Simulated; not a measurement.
# Cu4Ge2Zr3, PBE with spin-orbit coupling: a self-consistent calculation at fixed positions

Program: an electronic-structure code (development build), plane waves with its own PAW datasets. The cell is a known structure type with other elements put in, then strained and with its atoms displaced. It was generated, and needn't be a real material.

## Input

Lengths are in Å, energies in eV and positions fractional. Keys for the starting density, mixing and convergence are left out.

```yaml
crystal:
  lattice:
    - [3.197254, 5.584498, 0.104761]
    - [-3.268924, 5.625877, 0.048171]
    - [0.035346, 0.05515, 4.036025]
  atoms:
    - { symbol: Cu, position: [0.014588, 0.973038, 0.542202] }
    - { symbol: Cu, position: [0.245868, 0.774764, 0.992753] }
    - { symbol: Cu, position: [0.740372, 0.019991, 0.94954] }
    - { symbol: Cu, position: [0.961957, 0.273823, 0.96975] }
    - { symbol: Ge, position: [0.325115, 0.353758, 0.001301] }
    - { symbol: Ge, position: [0.644623, 0.699241, 0.966929] }
    - { symbol: Zr, position: [0.555111, 0.456935, 0.50086] }
    - { symbol: Zr, position: [0.475336, 0.980261, 0.527192] }
    - { symbol: Zr, position: [0.024941, 0.547667, 0.46053] }
kpoints:
  mp_grid: { grid: [3, 3, 5], shift: [0.5, 0.5, 0.0] }
magnetization:
  noncollinear: true
  spin_orbit: true
scf:
  occupations: { method: fermi_dirac }
hamiltonian:
  pseudopotentials: { kind: paw_fr }
  xc: pbe
basis:
  ecutwfc: 420
```

## Result

- Free energy: -47648.7273 eV per cell, -5294.3030 eV per atom (its zero depends on the PAW datasets)
- Energy extrapolated to zero smearing: -47648.6535 eV per cell
- Valence electrons: 140
- k-points at the start of the run: 23
- Spin: spinor wavefunctions, with every site's spin moment under 0.01 μB

Electrons near each atom are the smooth valence density's integral over a sphere (radii in Å: Cu 1.40, Ge 1.40, Zr 1.40). The spheres may overlap, only waves up to 11 Å⁻¹ are summed, and the values aren't ionic charges.

| Atom | Electrons |
|---|---|
| Cu 1 | 18.68 |
| Cu 2 | 18.77 |
| Cu 3 | 18.81 |
| Cu 4 | 18.61 |
| Ge 5 | 13.44 |
| Ge 6 | 13.55 |
| Zr 7 | 10.04 |
| Zr 8 | 10.18 |
| Zr 9 | 10.08 |

Long-wave Fourier components of the smooth valence density, as its integral over the cell times exp(-iG·r), in electrons:

| h k l | d, Å | Re | Im |
|---|---|---|---|
| 0 1 0 | 5.632 | 14.4 | 4.12 |
| 1 1 0 | 5.603 | 17.0 | 0.85 |
| 1 0 0 | 5.568 | 11.6 | 1.51 |
| 0 0 1 | 4.034 | 30.8 | 14.9 |
| 1 1 1 | 3.318 | -1.12 | 1.31 |
| 1 0 1 | 3.313 | -11.4 | 5.08 |
| 0 1 -1 | 3.282 | -3.69 | -13.9 |
| 0 1 1 | 3.277 | -3.06 | 6.70 |
| 1 2 0 | 3.253 | 18.9 | 20.9 |
| 1 -1 0 | 3.232 | 3.23 | 22.7 |
| 1 1 -1 | 3.232 | -2.69 | -7.59 |
| 1 0 -1 | 3.223 | 1.07 | 0.17 |
| 2 1 0 | 3.216 | 18.3 | -19.9 |
| 0 2 0 | 2.816 | 4.51 | 14.3 |

This state isn't known to be the ground state.
